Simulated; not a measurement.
# Ce4O4Cd2Se4F, r2SCAN: a self-consistent calculation at fixed positions

Program: an electronic-structure code (development build), plane waves with its own PAW datasets. The cell is a crystal's, with a point defect. It was generated, and needn't be a real material.

## Input

Lengths are in Å, energies in eV and positions fractional. Keys for the starting density, mixing and convergence are left out.

```yaml
crystal:
  lattice:
    - [4.171448, -0.001737, 0.009785]
    - [-0.001737, 4.170912, -0.012034]
    - [0.045013, -0.055362, 19.159925]
  atoms:
    - { symbol: Ce, position: [0.494983, 0.989152, 0.18609], spin: 1.0 }
    - { symbol: Ce, position: [0.49322, 0.995688, 0.682256], spin: 1.0 }
    - { symbol: Ce, position: [0.999154, 0.504494, 0.313975], spin: 1.0 }
    - { symbol: Ce, position: [0.997936, 0.492887, 0.811807], spin: 1.0 }
    - { symbol: O, position: [0.003374, 0.00556, 0.249498] }
    - { symbol: O, position: [0.49775, 0.507225, 0.750767] }
    - { symbol: O, position: [0.524719, 0.496281, 0.252382] }
    - { symbol: O, position: [0.984143, 0.005558, 0.74689] }
    - { symbol: Cd, position: [0.003502, 0.014518, 0.995442] }
    - { symbol: Cd, position: [0.501468, 0.503387, 0.50061] }
    - { symbol: Se, position: [0.008477, 0.494222, 0.589253] }
    - { symbol: Se, position: [0.018938, 0.481023, 0.094315] }
    - { symbol: Se, position: [0.488546, 0.999157, 0.905128] }
    - { symbol: Se, position: [0.508443, 0.002543, 0.410043] }
    - { symbol: F, position: [0.500736, 0.49404, 0.955889] }
kpoints:
  mp_grid: { grid: [4, 4, 1], shift: [0.5, 0.5, 0.5] }
magnetization:
  spin_polarized: true
scf:
  occupations: { method: fermi_dirac }
hamiltonian:
  pseudopotentials: { kind: paw }
  xc: r2scan
total_charge: -2
basis:
  ecutwfc: 500
```

## Result

- Free energy: -67893.2593 eV per cell, -4526.2173 eV per atom (its zero depends on the PAW datasets)
- Energy extrapolated to zero smearing: -67893.1183 eV per cell
- Valence electrons: 185
- k-points at the start of the run: 8
- Spin: collinear
- Total spin moment of the cell: about 5.0 μB

Electrons near each atom are the smooth valence density's integral over a sphere (radii in Å: Ce 1.40, O 0.95, Cd 1.40, Se 1.40, F 0.96). The spheres may overlap, only waves up to 11 Å⁻¹ are summed, and the values aren't ionic charges. The spin moments are the program's own, from other spheres that don't overlap.

| Atom | Electrons | Spin moment, μB |
|---|---|---|
| Ce 1 | 9.34 | 1.08 |
| Ce 2 | 9.35 | 1.11 |
| Ce 3 | 9.38 | 1.08 |
| Ce 4 | 9.33 | 0.96 |
| O 5 | 5.72 | -0.02 |
| O 6 | 5.71 | -0.02 |
| O 7 | 5.73 | -0.02 |
| O 8 | 5.72 | -0.03 |
| Cd 9 | 18.64 | 0.01 |
| Cd 10 | 18.77 | 0.05 |
| Se 11 | 15.12 | 0.03 |
| Se 12 | 15.09 | -0.01 |
| Se 13 | 15.12 | -0.04 |
| Se 14 | 15.11 | 0.03 |
| F 15 | 6.73 | -0.03 |

Long-wave Fourier components of the smooth valence density, as its integral over the cell times exp(-iG·r), in electrons:

| h k l | d, Å | Re | Im |
|---|---|---|---|
| 0 0 1 | 19.160 | 5.62 | 2.50 |
| 0 0 2 | 9.580 | 15.5 | 4.13 |
| 0 0 3 | 6.386 | 2.54 | 6.99 |
| 0 0 4 | 4.790 | 20.0 | 7.12 |
| 1 0 0 | 4.171 | -6.36 | -1.90 |
| 0 1 0 | 4.171 | -6.36 | -3.23 |
| 0 1 -1 | 4.080 | 25.6 | -2.00 |
| 1 0 1 | 4.080 | 26.1 | -4.46 |
| 1 0 -1 | 4.072 | 24.7 | -0.48 |
| 0 1 1 | 4.071 | 25.0 | -3.47 |
| 0 1 -2 | 3.832 | -4.16 | -26.9 |
| 0 0 5 | 3.832 | -0.14 | 8.21 |
| 1 0 2 | 3.831 | -7.63 | -32.0 |
| 1 0 -2 | 3.818 | -3.29 | 28.0 |

This state isn't known to be the ground state. An open f shell has many self-consistent states, and a run often ends in a higher one.
